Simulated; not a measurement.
# In4Ca4Bi4, PBEsol: a self-consistent calculation at fixed positions

Program: an electronic-structure code (development build), plane waves with its own PAW datasets. The cell is a known structure type with other elements put in, at an estimated volume. It was generated, and needn't be a real material.

## Input

Lengths are in Å, energies in eV and positions fractional. Keys for the starting density, mixing and convergence are left out.

```yaml
crystal:
  lattice:
    - [7.850898, 0.0, 0.0]
    - [0.0, 4.885807, 0.0]
    - [0.0, 0.0, 8.92718]
  atoms:
    - { symbol: In, position: [0.1618, 0.25, 0.06539] }
    - { symbol: In, position: [0.3382, 0.75, 0.56539] }
    - { symbol: In, position: [0.6618, 0.25, 0.43461] }
    - { symbol: In, position: [0.8382, 0.75, 0.93461] }
    - { symbol: Ca, position: [0.0209, 0.25, 0.6858] }
    - { symbol: Ca, position: [0.4791, 0.75, 0.1858] }
    - { symbol: Ca, position: [0.5209, 0.25, 0.8142] }
    - { symbol: Ca, position: [0.9791, 0.75, 0.3142] }
    - { symbol: Bi, position: [0.27457, 0.25, 0.38338] }
    - { symbol: Bi, position: [0.22543, 0.75, 0.88338] }
    - { symbol: Bi, position: [0.77457, 0.25, 0.11662] }
    - { symbol: Bi, position: [0.72543, 0.75, 0.61662] }
kpoints:
  mp_grid: { grid: [3, 4, 2], shift: [0.5, 0.5, 0.0] }
magnetization:
  spin_polarized: false
scf:
  occupations: { method: fermi_dirac }
  lower_state_search: "off"
hamiltonian:
  pseudopotentials: { kind: paw }
  xc: pbesol
basis:
  ecutwfc: 420
```

## Result

- Free energy: -78248.8635 eV per cell, -6520.7386 eV per atom (its zero depends on the PAW datasets)
- Energy extrapolated to zero smearing: -78248.7495 eV per cell
- Valence electrons: 152
- k-points at the start of the run: 8
- Spin: not polarised

Electrons near each atom are the smooth valence density's integral over a sphere (radii in Å: In 1.40, Ca 1.40, Bi 1.40). The spheres may overlap, only waves up to 11 Å⁻¹ are summed, and the values aren't ionic charges.

| Atom | Electrons |
|---|---|
| In 1 | 11.52 |
| In 2 | 11.52 |
| In 3 | 11.52 |
| In 4 | 11.52 |
| Ca 5 | 8.39 |
| Ca 6 | 8.39 |
| Ca 7 | 8.39 |
| Ca 8 | 8.39 |
| Bi 9 | 12.98 |
| Bi 10 | 12.98 |
| Bi 11 | 12.98 |
| Bi 12 | 12.98 |

Long-wave Fourier components of the smooth valence density, as its integral over the cell times exp(-iG·r), in electrons:

| h k l | d, Å | Re | Im |
|---|---|---|---|
| 1 0 1 | 5.895 | 14.3 | 0.00 |
| 1 0 -1 | 5.895 | 14.3 | 0.00 |
| 0 0 2 | 4.464 | 11.5 | 0.00 |
| 0 1 1 | 4.286 | -18.0 | 0.00 |
| 0 1 -1 | 4.286 | 18.0 | 0.00 |
| 2 0 0 | 3.925 | -28.9 | 0.00 |
| 1 0 2 | 3.880 | 14.0 | 0.00 |
| 1 0 -2 | 3.880 | -14.0 | 0.00 |
| 1 1 1 | 3.762 | 2.04 | 0.00 |
| 1 1 -1 | 3.762 | 2.04 | 0.00 |
| 1 -1 1 | 3.762 | -2.04 | 0.00 |
| 1 -1 -1 | 3.762 | -2.04 | 0.00 |
| 2 0 1 | 3.593 | 1.36 | 0.00 |
| 2 0 -1 | 3.593 | -1.36 | 0.00 |

This state isn't known to be the ground state.
